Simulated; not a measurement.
# Ge2YbRh2, PBE: a self-consistent calculation at fixed positions

Program: an electronic-structure code (development build), plane waves with its own PAW datasets. The cell is strained, with displaced atoms. It was generated, and needn't be a real material.

## Input

Lengths are in Å, energies in eV and positions fractional. Keys for the starting density, mixing and convergence are left out.

```yaml
crystal:
  lattice:
    - [0.005017, 4.085468, 0.015652]
    - [4.088917, 0.005017, 0.005742]
    - [2.039853, 2.025851, -5.103213]
  atoms:
    - { symbol: Ge, position: [0.389559, 0.385826, 0.264476] }
    - { symbol: Ge, position: [0.614346, 0.637196, 0.748183] }
    - { symbol: Yb, position: [0.98216, 0.022155, 0.991193] }
    - { symbol: Rh, position: [0.73455, 0.269244, 0.489203] }
    - { symbol: Rh, position: [0.287654, 0.696929, 0.502092] }
kpoints:
  mp_grid: { grid: [5, 5, 4], shift: [0.0, 0.0, 0.5] }
magnetization:
  spin_polarized: false
scf:
  occupations: { method: fermi_dirac }
  lower_state_search: "off"
hamiltonian:
  pseudopotentials: { kind: paw }
  xc: pbe
basis:
  ecutwfc: 420
```

## Result

- Free energy: -35193.1411 eV per cell, -7038.6282 eV per atom (its zero depends on the PAW datasets)
- Energy extrapolated to zero smearing: -35193.0678 eV per cell
- Valence electrons: 86
- k-points at the start of the run: 50
- Spin: not polarised

Electrons near each atom are the smooth valence density's integral over a sphere (radii in Å: Ge 1.40, Yb 1.40, Rh 1.40). The spheres may overlap, only waves up to 11 Å⁻¹ are summed, and the values aren't ionic charges.

| Atom | Electrons |
|---|---|
| Ge 1 | 13.89 |
| Ge 2 | 13.55 |
| Yb 3 | 22.07 |
| Rh 4 | 16.71 |
| Rh 5 | 16.82 |

Long-wave Fourier components of the smooth valence density, as its integral over the cell times exp(-iG·r), in electrons:

| h k l | d, Å | Re | Im |
|---|---|---|---|
| 0 0 1 | 5.114 | -9.44 | 0.40 |
| 1 0 0 | 3.804 | -2.37 | 2.59 |
| 0 1 0 | 3.800 | -2.64 | -2.08 |
| 0 1 1 | 3.793 | 8.57 | 0.70 |
| 1 0 1 | 3.784 | 10.3 | 3.57 |
| 1 1 1 | 2.894 | 13.9 | -3.25 |
| 1 -1 0 | 2.886 | 15.5 | 8.52 |
| 1 0 -1 | 2.627 | 29.7 | 0.97 |
| 0 1 -1 | 2.622 | 33.0 | -2.95 |
| 0 1 2 | 2.615 | 25.9 | -2.96 |
| 1 0 2 | 2.608 | 24.5 | 2.04 |
| 0 0 2 | 2.557 | 15.4 | 4.04 |
| 1 1 0 | 2.526 | 34.1 | 0.18 |
| 1 -1 -1 | 2.517 | 31.5 | -0.56 |

This state isn't known to be the ground state.
